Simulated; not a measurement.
# Fe2F6Na2, r2SCAN +U: a self-consistent calculation at fixed positions

Program: an electronic-structure code (development build), plane waves with its own PAW datasets. The cell is a known structure type with other elements put in, at an estimated volume. It was generated, and needn't be a real material.

## Input

Lengths are in Å, energies in eV and positions fractional. Keys for the starting density, mixing and convergence are left out.

```yaml
crystal:
  lattice:
    - [4.29536066, 0.0, 0.0]
    - [0.0, 4.29536066, 0.0]
    - [0.0, 0.0, 8.59072131]
  symmetry: { detect: false, time_reversal: true }
  atoms:
    - { symbol: Fe, position: [0.0, 0.0, 0.0], spin: 4.0 }
    - { symbol: Fe, position: [0.0, 0.0, 0.5], spin: -4.0 }
    - { symbol: F, position: [0.5, 0.0, 0.0] }
    - { symbol: F, position: [0.5, 0.0, 0.5] }
    - { symbol: F, position: [0.0, 0.5, 0.0] }
    - { symbol: F, position: [0.0, 0.5, 0.5] }
    - { symbol: F, position: [0.0, 0.0, 0.25] }
    - { symbol: F, position: [0.0, 0.0, 0.75] }
    - { symbol: Na, position: [0.5, 0.5, 0.25] }
    - { symbol: Na, position: [0.5, 0.5, 0.75] }
kpoints:
  mp_grid: { grid: [4, 4, 2], shift: [0.0, 0.0, 0.5] }
magnetization:
  spin_polarized: true
scf:
  occupations: { method: gaussian, width: 0.0383 }
hamiltonian:
  pseudopotentials: { kind: paw }
  xc: r2scan
  hubbard:
    projectors: all-electron-ortho-atomic
    sites: [{ species: Fe, l: d, u_eff: 4.19 }]
basis:
  ecutwfc: 500
```

## Result

- Free energy: -16813.5424 eV per cell, -1681.3542 eV per atom (its zero depends on the PAW datasets)
- Energy extrapolated to zero smearing: -16813.5424 eV per cell
- Valence electrons: 92
- k-points at the start of the run: 16
- Spin: collinear
- Total spin moment of the cell: about 0.0 μB

Electrons near each atom are the smooth valence density's integral over a sphere (radii in Å: Fe 1.40, F 0.96, Na 1.40). The spheres may overlap, only waves up to 11 Å⁻¹ are summed, and the values aren't ionic charges. The spin moments are the program's own, from other spheres that don't overlap.

| Atom | Electrons | Spin moment, μB |
|---|---|---|
| Fe 1 | 14.97 | 3.57 |
| Fe 2 | 14.97 | -3.57 |
| F 3 | 6.72 | 0.04 |
| F 4 | 6.72 | -0.04 |
| F 5 | 6.72 | 0.04 |
| F 6 | 6.72 | -0.03 |
| F 7 | 6.72 | -0.01 |
| F 8 | 6.72 | -0.01 |
| Na 9 | 8.06 | 0.00 |
| Na 10 | 8.06 | 0.00 |

Long-wave Fourier components of the smooth valence density, as the integral over the cell of the density times exp(-iG·r), in electrons:

| h k l | d, Å | Re | Im |
|---|---|---|---|
| 0 0 1 | 8.591 | -0.03 | 0.00 |
| 0 1 0 | 4.295 | 24.0 | 0.00 |
| 1 0 0 | 4.295 | 24.0 | 0.00 |
| 0 0 2 | 4.295 | 24.0 | 0.00 |
| 0 1 1 | 3.842 | 0.04 | 0.00 |
| 0 1 -1 | 3.842 | 0.04 | 0.00 |
| 1 0 1 | 3.842 | 0.04 | 0.00 |
| 1 0 -1 | 3.842 | -0.05 | 0.00 |
| 1 1 0 | 3.037 | 24.9 | 0.00 |
| 1 -1 0 | 3.037 | 24.7 | 0.00 |
| 0 1 2 | 3.037 | 24.8 | 0.00 |
| 0 1 -2 | 3.037 | 24.8 | 0.00 |
| 1 0 2 | 3.037 | 24.7 | 0.00 |
| 1 0 -2 | 3.037 | 24.9 | 0.00 |

This state isn't known to be the ground state.
